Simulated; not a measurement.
# Mg2Sb2Eu, PBE: a self-consistent calculation at fixed positions

Program: an electronic-structure code (development build), plane waves with its own PAW datasets. The cell is a known structure type with other elements put in, then strained and with its atoms displaced. It was generated, and needn't be a real material.

## Input

Lengths are in Å, energies in eV and positions fractional. Keys for the starting density, mixing and convergence are left out.

```yaml
crystal:
  lattice:
    - [4.889023, 0.012907, -0.088281]
    - [-2.433334, 4.019069, -0.022007]
    - [-0.147073, -0.127247, 7.997423]
  atoms:
    - { symbol: Mg, position: [0.336282, 0.670181, 0.633427] }
    - { symbol: Mg, position: [0.670539, 0.314274, 0.368539] }
    - { symbol: Sb, position: [0.295097, 0.638715, 0.25717] }
    - { symbol: Sb, position: [0.638953, 0.327037, 0.754104] }
    - { symbol: Eu, position: [0.053766, 0.012224, 0.991752] }
kpoints:
  mp_grid: { grid: [4, 5, 3], shift: [0.0, 0.5, 0.0] }
magnetization:
  spin_polarized: false
scf:
  occupations: { method: fermi_dirac }
  lower_state_search: "off"
hamiltonian:
  pseudopotentials: { kind: paw }
  xc: pbe
basis:
  ecutwfc: 420
```

## Result

- Free energy: -25579.5423 eV per cell, -5115.9085 eV per atom (its zero depends on the PAW datasets)
- Energy extrapolated to zero smearing: -25579.0632 eV per cell
- Valence electrons: 67
- k-points at the start of the run: 31
- Spin: not polarised

Electrons near each atom are the smooth valence density's integral over a sphere (radii in Å: Mg 1.40, Sb 1.40, Eu 1.40). The spheres may overlap, only waves up to 11 Å⁻¹ are summed, and the values aren't ionic charges.

| Atom | Electrons |
|---|---|
| Mg 1 | 8.84 |
| Mg 2 | 8.83 |
| Sb 3 | 13.22 |
| Sb 4 | 13.23 |
| Eu 5 | 14.70 |

Long-wave Fourier components of the smooth valence density, as its integral over the cell times exp(-iG·r), in electrons:

| h k l | d, Å | Re | Im |
|---|---|---|---|
| 0 0 1 | 7.990 | 2.51 | 0.87 |
| 1 0 0 | 4.185 | -6.84 | -6.10 |
| 1 -1 0 | 4.168 | -7.72 | -3.59 |
| 0 1 0 | 4.024 | -7.21 | -2.58 |
| 0 0 2 | 3.995 | -11.5 | 2.82 |
| 1 0 -1 | 3.783 | 24.1 | 0.23 |
| 1 -1 -1 | 3.718 | 7.74 | -6.99 |
| 1 -1 1 | 3.674 | 25.9 | -0.88 |
| 0 1 -1 | 3.641 | 8.85 | -3.08 |
| 1 0 1 | 3.637 | 7.77 | -6.70 |
| 0 1 1 | 3.548 | 22.2 | 0.70 |
| 1 0 -2 | 2.962 | 29.1 | -2.01 |
| 1 -1 -2 | 2.905 | 6.39 | -1.30 |
| 0 1 -2 | 2.882 | 7.06 | -0.65 |

This state isn't known to be the ground state.
